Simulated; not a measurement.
# Dy2Cl2O4H4, PBE: a self-consistent calculation at fixed positions

Program: an electronic-structure code (development build), plane waves with its own PAW datasets. The cell matches entry 4315694 of the Crystallography Open Database, at 0.977 times its volume per atom.

## Input

Lengths are in Å, energies in eV and positions fractional. Keys for the starting density, mixing and convergence are left out.

```yaml
crystal:
  lattice:
    - [6.153953, 0.0, 0.0]
    - [0.0, 3.622249, 0.0]
    - [-2.034454, 0.0, 6.250999]
  atoms:
    - { symbol: Dy, position: [0.28985, 0.25, 0.1169] }
    - { symbol: Dy, position: [0.71015, 0.75, 0.8831] }
    - { symbol: Cl, position: [0.2365, 0.75, 0.4321] }
    - { symbol: Cl, position: [0.7635, 0.25, 0.5679] }
    - { symbol: O, position: [0.1015, 0.75, 0.9096] }
    - { symbol: O, position: [0.8985, 0.25, 0.0904] }
    - { symbol: H, position: [0.1228, 0.75, 0.769] }
    - { symbol: H, position: [0.8772, 0.25, 0.231] }
    - { symbol: O, position: [0.5529, 0.75, 0.1632] }
    - { symbol: O, position: [0.4471, 0.25, 0.8368] }
    - { symbol: H, position: [0.6681, 0.75, 0.3032] }
    - { symbol: H, position: [0.3319, 0.25, 0.6968] }
kpoints:
  mp_grid: { grid: [3, 5, 3], shift: [0.0, 0.0, 0.0] }
magnetization:
  spin_polarized: false
scf:
  occupations: { method: fermi_dirac }
  lower_state_search: "off"
hamiltonian:
  pseudopotentials: { kind: paw }
  xc: pbe
basis:
  ecutwfc: 420
```

## Result

- Free energy: -25708.3597 eV per cell, -2142.3633 eV per atom (its zero depends on the PAW datasets)
- Energy extrapolated to zero smearing: -25707.5731 eV per cell
- Valence electrons: 82
- k-points at the start of the run: 15
- Spin: not polarised

Electrons near each atom are the smooth valence density's integral over a sphere (radii in Å: Dy 1.40, Cl 1.28, O 0.95, H 0.66). The spheres may overlap, only waves up to 11 Å⁻¹ are summed, and the values aren't ionic charges.

| Atom | Electrons |
|---|---|
| Dy 1 | 17.85 |
| Dy 2 | 17.85 |
| Cl 3 | 6.25 |
| Cl 4 | 6.25 |
| O 5 | 5.87 |
| O 6 | 5.87 |
| H 7 | 1.04 |
| H 8 | 1.04 |
| O 9 | 5.87 |
| O 10 | 5.87 |
| H 11 | 1.04 |
| H 12 | 1.04 |

Long-wave Fourier components of the smooth valence density, as its integral over the cell times exp(-iG·r), in electrons:

| h k l | d, Å | Re | Im |
|---|---|---|---|
| 0 0 1 | 6.251 | 30.0 | 0.00 |
| 1 0 0 | 5.852 | -8.73 | 0.00 |
| 1 0 -1 | 5.138 | 12.7 | 0.00 |
| 1 0 1 | 3.734 | -18.4 | 0.00 |
| 1 0 -2 | 3.199 | 18.8 | 0.00 |
| 0 1 1 | 3.134 | -11.3 | 0.00 |
| 0 1 -1 | 3.134 | 11.3 | 0.00 |
| 0 0 2 | 3.126 | 5.38 | 0.00 |
| 1 1 0 | 3.080 | -15.2 | 0.00 |
| 1 -1 0 | 3.080 | 15.2 | 0.00 |
| 2 0 -1 | 3.035 | -11.7 | 0.00 |
| 1 1 -1 | 2.961 | -12.9 | 0.00 |
| 1 -1 -1 | 2.961 | 12.9 | 0.00 |
| 2 0 0 | 2.926 | -19.2 | 0.00 |

This state isn't known to be the ground state.
